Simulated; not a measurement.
# Si8Mo2Tb2, r2SCAN: a self-consistent calculation at fixed positions

Program: an electronic-structure code (development build), plane waves with its own PAW datasets. The cell is a known structure type with other elements put in, then strained and with its atoms displaced. It was generated, and needn't be a real material.

## Input

Lengths are in Å, energies in eV and positions fractional. Keys for the starting density, mixing and convergence are left out.

```yaml
crystal:
  lattice:
    - [4.240662, 5.619381, 0.037667]
    - [4.259608, -5.634056, 0.101941]
    - [-0.070373, 0.025096, -4.305102]
  atoms:
    - { symbol: Si, position: [0.342545, 0.353324, 0.489355] }
    - { symbol: Si, position: [0.609587, 0.634291, 0.47707] }
    - { symbol: Mo, position: [0.176265, 0.148084, 0.988258] }
    - { symbol: Mo, position: [0.835699, 0.785896, 0.955263] }
    - { symbol: Si, position: [0.116278, 0.886281, 0.515974] }
    - { symbol: Si, position: [0.897737, 0.128104, 0.544763] }
    - { symbol: Si, position: [0.414136, 0.094414, 0.527996] }
    - { symbol: Si, position: [0.603632, 0.884413, 0.503489] }
    - { symbol: Si, position: [0.079525, 0.40206, 0.446465] }
    - { symbol: Si, position: [0.96638, 0.589106, 0.468981] }
    - { symbol: Tb, position: [0.279224, 0.662133, 0.000323] }
    - { symbol: Tb, position: [0.698013, 0.266597, 0.998087] }
kpoints:
  mp_grid: { grid: [3, 3, 4], shift: [0.5, 0.5, 0.5] }
magnetization:
  spin_polarized: false
scf:
  occupations: { method: fermi_dirac, width: 0.0332 }
  lower_state_search: standard
hamiltonian:
  pseudopotentials: { kind: paw }
  xc: r2scan
basis:
  ecutwfc: 500
```

## Result

- Free energy: -34940.9443 eV per cell, -2911.7454 eV per atom (its zero depends on the PAW datasets)
- Energy extrapolated to zero smearing: -34940.9238 eV per cell
- Valence electrons: 98
- k-points at the start of the run: 18
- Spin: not polarised

Electrons near each atom are the smooth valence density's integral over a sphere (radii in Å: Si 1.40, Mo 1.40, Tb 1.40). The spheres may overlap, only waves up to 11 Å⁻¹ are summed, and the values aren't ionic charges.

| Atom | Electrons |
|---|---|
| Si 1 | 4.26 |
| Si 2 | 4.14 |
| Mo 3 | 12.60 |
| Mo 4 | 12.51 |
| Si 5 | 3.93 |
| Si 6 | 3.85 |
| Si 7 | 4.09 |
| Si 8 | 4.24 |
| Si 9 | 4.86 |
| Si 10 | 4.42 |
| Tb 11 | 16.86 |
| Tb 12 | 16.85 |

Long-wave Fourier components of the smooth valence density, as its integral over the cell times exp(-iG·r), in electrons:

| h k l | d, Å | Re | Im |
|---|---|---|---|
| 0 1 0 | 6.791 | -0.23 | -0.45 |
| 1 0 0 | 6.771 | 4.72 | -2.48 |
| 1 -1 0 | 5.626 | -2.63 | -0.15 |
| 0 0 1 | 4.303 | 31.8 | 3.47 |
| 1 1 0 | 4.248 | 10.4 | 6.28 |
| 0 1 -1 | 3.691 | 0.50 | -3.49 |
| 1 0 -1 | 3.664 | 3.45 | -1.54 |
| 1 0 1 | 3.601 | -0.63 | 0.89 |
| 0 1 1 | 3.582 | -2.37 | 2.06 |
| 1 -1 1 | 3.437 | -3.80 | 1.26 |
| 1 -2 0 | 3.435 | 21.9 | -10.7 |
| 2 -1 0 | 3.428 | 22.4 | -4.22 |
| 1 -1 -1 | 3.399 | -6.20 | -4.65 |
| 0 2 0 | 3.396 | -27.0 | -13.2 |

This state isn't known to be the ground state.
